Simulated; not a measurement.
# Sr2CrCl4, PBE with spin-orbit coupling: a self-consistent calculation at fixed positions

Program: an electronic-structure code (development build), plane waves with its own PAW datasets. The cell is a known structure type with other elements put in, then strained and with its atoms displaced. It was generated, and needn't be a real material.

## Input

Lengths are in Å, energies in eV and positions fractional. Keys for the starting density, mixing and convergence are left out.

```yaml
crystal:
  lattice:
    - [0.053378, 5.05249, 0.012709]
    - [5.045112, 0.053378, -0.015489]
    - [2.572995, 2.533446, -7.837022]
  atoms:
    - { symbol: Sr, position: [0.374842, 0.373166, 0.276108] }
    - { symbol: Sr, position: [0.643677, 0.679791, 0.709508] }
    - { symbol: Cr, position: [0.947142, 0.983099, 0.999859], spin: 3, spin_axis: [0.29818, 0.2936, -0.90823] }
    - { symbol: Cl, position: [0.640541, 0.146954, 0.685026] }
    - { symbol: Cl, position: [0.191357, 0.677863, 0.680731] }
    - { symbol: Cl, position: [0.379954, 0.844275, 0.295398] }
    - { symbol: Cl, position: [0.879486, 0.325751, 0.316506] }
kpoints:
  mp_grid: { grid: [4, 4, 3], shift: [0.5, 0.0, 0.0] }
magnetization:
  noncollinear: true
  spin_orbit: true
scf:
  occupations: { method: fermi_dirac }
hamiltonian:
  pseudopotentials: { kind: paw_fr }
  xc: pbe
basis:
  ecutwfc: 420
```

## Result

- Free energy: -14791.4914 eV per cell, -2113.0702 eV per atom (its zero depends on the PAW datasets)
- Energy extrapolated to zero smearing: -14791.4659 eV per cell
- Valence electrons: 62
- k-points at the start of the run: 48
- Spin: spinor wavefunctions
- Total spin moment of the cell: about (1.7, 1.7, -5.2) μB

Electrons near each atom are the smooth valence density's integral over a sphere (radii in Å: Sr 1.40, Cr 1.40, Cl 1.28). The spheres may overlap, only waves up to 11 Å⁻¹ are summed, and the values aren't ionic charges. The spin moments are the program's own, under a smooth weight round each atom that overlaps its neighbours', so an atom can show some of a neighbour's spin and they needn't add up to the total.

| Atom | Electrons | Spin moment (x, y, z), μB |
|---|---|---|
| Sr 1 | 8.31 | 0.00, 0.00, -0.01 |
| Sr 2 | 8.41 | 0.00, 0.00, -0.01 |
| Cr 3 | 12.72 | 1.20, 1.18, -3.66 |
| Cl 4 | 6.40 | 0.01, 0.01, -0.03 |
| Cl 5 | 6.37 | 0.01, 0.01, -0.03 |
| Cl 6 | 6.36 | 0.01, 0.01, -0.04 |
| Cl 7 | 6.35 | 0.01, 0.01, -0.03 |

Long-wave Fourier components of the smooth valence density, as its integral over the cell times exp(-iG·r), in electrons:

| h k l | d, Å | Re | Im |
|---|---|---|---|
| 0 0 1 | 7.835 | -0.19 | -0.44 |
| 1 0 0 | 4.815 | 0.39 | 3.52 |
| 0 1 1 | 4.810 | 1.55 | 3.01 |
| 1 0 1 | 4.801 | 3.52 | 2.73 |
| 0 1 0 | 4.793 | 5.33 | 2.83 |
| 0 0 2 | 3.918 | -14.1 | -2.03 |
| 1 0 -1 | 3.641 | 19.4 | 3.46 |
| 0 1 2 | 3.640 | 20.3 | -0.85 |
| 1 0 2 | 3.622 | 20.5 | 6.14 |
| 0 1 -1 | 3.617 | 21.0 | -1.00 |
| 1 1 1 | 3.608 | 3.00 | 4.20 |
| 1 -1 0 | 3.532 | 3.87 | 6.14 |
| 1 1 2 | 3.278 | 13.5 | 4.23 |
| 1 1 0 | 3.276 | 12.0 | 3.76 |

This state isn't known to be the ground state.
